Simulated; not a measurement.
# SmSbTe, a composed functional: a self-consistent calculation at fixed positions

Program: an electronic-structure code (development build), plane waves with its own PAW datasets. The cell is a crystal's, with a point defect. It was generated, and needn't be a real material.

## Input

Lengths are in Å, energies in eV and positions fractional. Keys for the starting density, mixing and convergence are left out.

```yaml
crystal:
  lattice:
    - [0.071288, 3.553455, 3.722049]
    - [3.657728, 0.111984, 3.681353]
    - [3.709442, 3.564474, 0.060269]
  atoms:
    - { symbol: Sm, position: [0.969579, 0.027414, 0.007063] }
    - { symbol: Sb, position: [0.494064, 0.48469, 0.517629] }
    - { symbol: Te, position: [0.916924, 0.674382, 0.730106] }
kpoints:
  mp_grid: { grid: [4, 5, 4], shift: [0.0, 0.5, 0.0] }
magnetization:
  spin_polarized: false
scf:
  occupations: { method: fermi_dirac }
  lower_state_search: "off"
hamiltonian:
  pseudopotentials: { kind: paw }
  xc:
    exchange: { pbe: { weight: 1.0, kappa: 0.536, mu: 0.2644 } }
    correlation: lda
basis:
  ecutwfc: 420
```

## Result

- Free energy: -21984.4288 eV per cell, -7328.1429 eV per atom (its zero depends on the PAW datasets)
- Energy extrapolated to zero smearing: -21984.2509 eV per cell
- Valence electrons: 47
- k-points at the start of the run: 42
- Spin: not polarised

Electrons near each atom are the smooth valence density's integral over a sphere (radii in Å: Sm 1.40, Sb 1.40, Te 1.40). The spheres may overlap, only waves up to 11 Å⁻¹ are summed, and the values aren't ionic charges.

| Atom | Electrons |
|---|---|
| Sm 1 | 13.82 |
| Sb 2 | 13.39 |
| Te 3 | 14.55 |

Long-wave Fourier components of the smooth valence density, as its integral over the cell times exp(-iG·r), in electrons:

| h k l | d, Å | Re | Im |
|---|---|---|---|
| 1 1 1 | 4.258 | -5.15 | -11.4 |
| 0 0 1 | 4.164 | -1.37 | 12.5 |
| 1 0 0 | 4.146 | 10.1 | 7.76 |
| 0 1 0 | 4.082 | -5.48 | 7.46 |
| 1 1 0 | 3.670 | 11.3 | 7.58 |
| 0 1 1 | 3.646 | 11.3 | -8.63 |
| 1 0 1 | 3.500 | 13.4 | 9.33 |
| 1 2 1 | 2.593 | 23.2 | -0.35 |
| 1 0 -1 | 2.581 | 18.3 | -4.75 |
| 1 1 2 | 2.570 | 22.7 | -3.76 |
| 2 1 1 | 2.569 | 15.7 | -6.50 |
| 0 1 -1 | 2.498 | 21.7 | 3.32 |
| 1 -1 0 | 2.483 | 14.5 | -5.83 |
| 2 2 1 | 2.230 | 5.51 | 2.47 |

This state isn't known to be the ground state.
